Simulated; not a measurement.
# AlC4O4, a composed functional: a self-consistent calculation at fixed positions

Program: an electronic-structure code (development build), plane waves with its own PAW datasets. The system is an isolated atom, molecule or cluster in a periodic box.

## Input

Lengths are in Å, energies in eV and positions fractional. Keys for the starting density, mixing and convergence are left out.

```yaml
crystal:
  lattice:
    - [11.709461, 0.0, 0.0]
    - [0.0, 11.709461, 0.0]
    - [0.0, 0.0, 11.709461]
  atoms:
    - { symbol: Al, position: [0.5, 0.5, 0.5] }
    - { symbol: C, position: [0.600560785, 0.600560785, 0.600560785] }
    - { symbol: O, position: [0.657263038, 0.657263038, 0.657263038] }
    - { symbol: C, position: [0.600560785, 0.399439215, 0.399439215] }
    - { symbol: O, position: [0.657263038, 0.342736962, 0.342736962] }
    - { symbol: C, position: [0.399439215, 0.600560785, 0.399439215] }
    - { symbol: O, position: [0.342736962, 0.657263038, 0.342736962] }
    - { symbol: C, position: [0.399439215, 0.399439215, 0.600560785] }
    - { symbol: O, position: [0.342736962, 0.342736962, 0.657263038] }
kpoints:
  mp_grid: { grid: [1, 1, 1], shift: [0, 0, 0] }
magnetization:
  spin_polarized: false
scf:
  occupations: { method: fermi_dirac }
hamiltonian:
  pseudopotentials: { kind: paw }
  xc: { exchange: pbe, correlation: pbe, exx: { coeff: 0.373 } }
basis:
  ecutwfc: 420
```

## Result

- Free energy: -3799.3691 eV per cell, -422.1521 eV per atom (its zero depends on the PAW datasets)
- Valence electrons: 43
- Spin: not polarised

Electrons near each atom are the smooth valence density's integral over a sphere (radii in Å: Al 1.40, C 1.06, O 0.95). The spheres may overlap, only waves up to 11 Å⁻¹ are summed, and the values aren't ionic charges.

| Atom | Electrons |
|---|---|
| Al 1 | 2.50 |
| C 2 | 4.78 |
| O 3 | 5.99 |
| C 4 | 4.78 |
| O 5 | 5.99 |
| C 6 | 4.78 |
| O 7 | 5.99 |
| C 8 | 4.78 |
| O 9 | 5.99 |

Long-wave Fourier components of the smooth valence density, as its integral over the cell times exp(-iG·r), in electrons:

| h k l | d, Å | Re | Im |
|---|---|---|---|
| 0 0 1 | 11.710 | -27.8 | 0.00 |
| 0 1 0 | 11.710 | -27.8 | 0.00 |
| 1 0 0 | 11.710 | -27.8 | 0.00 |
| 0 1 1 | 8.280 | 18.8 | 0.00 |
| 0 1 -1 | 8.280 | 18.8 | 0.00 |
| 1 0 1 | 8.280 | 18.8 | 0.00 |
| 1 0 -1 | 8.280 | 18.8 | 0.00 |
| 1 1 0 | 8.280 | 18.8 | 0.00 |
| 1 -1 0 | 8.280 | 18.8 | 0.00 |
| 1 1 1 | 6.761 | -13.2 | -16.1 |
| 1 1 -1 | 6.761 | -13.2 | 16.1 |
| 1 -1 1 | 6.761 | -13.2 | 16.1 |
| 1 -1 -1 | 6.761 | -13.2 | -16.1 |
| 0 0 2 | 5.855 | -2.91 | 0.00 |

This state isn't known to be the ground state.
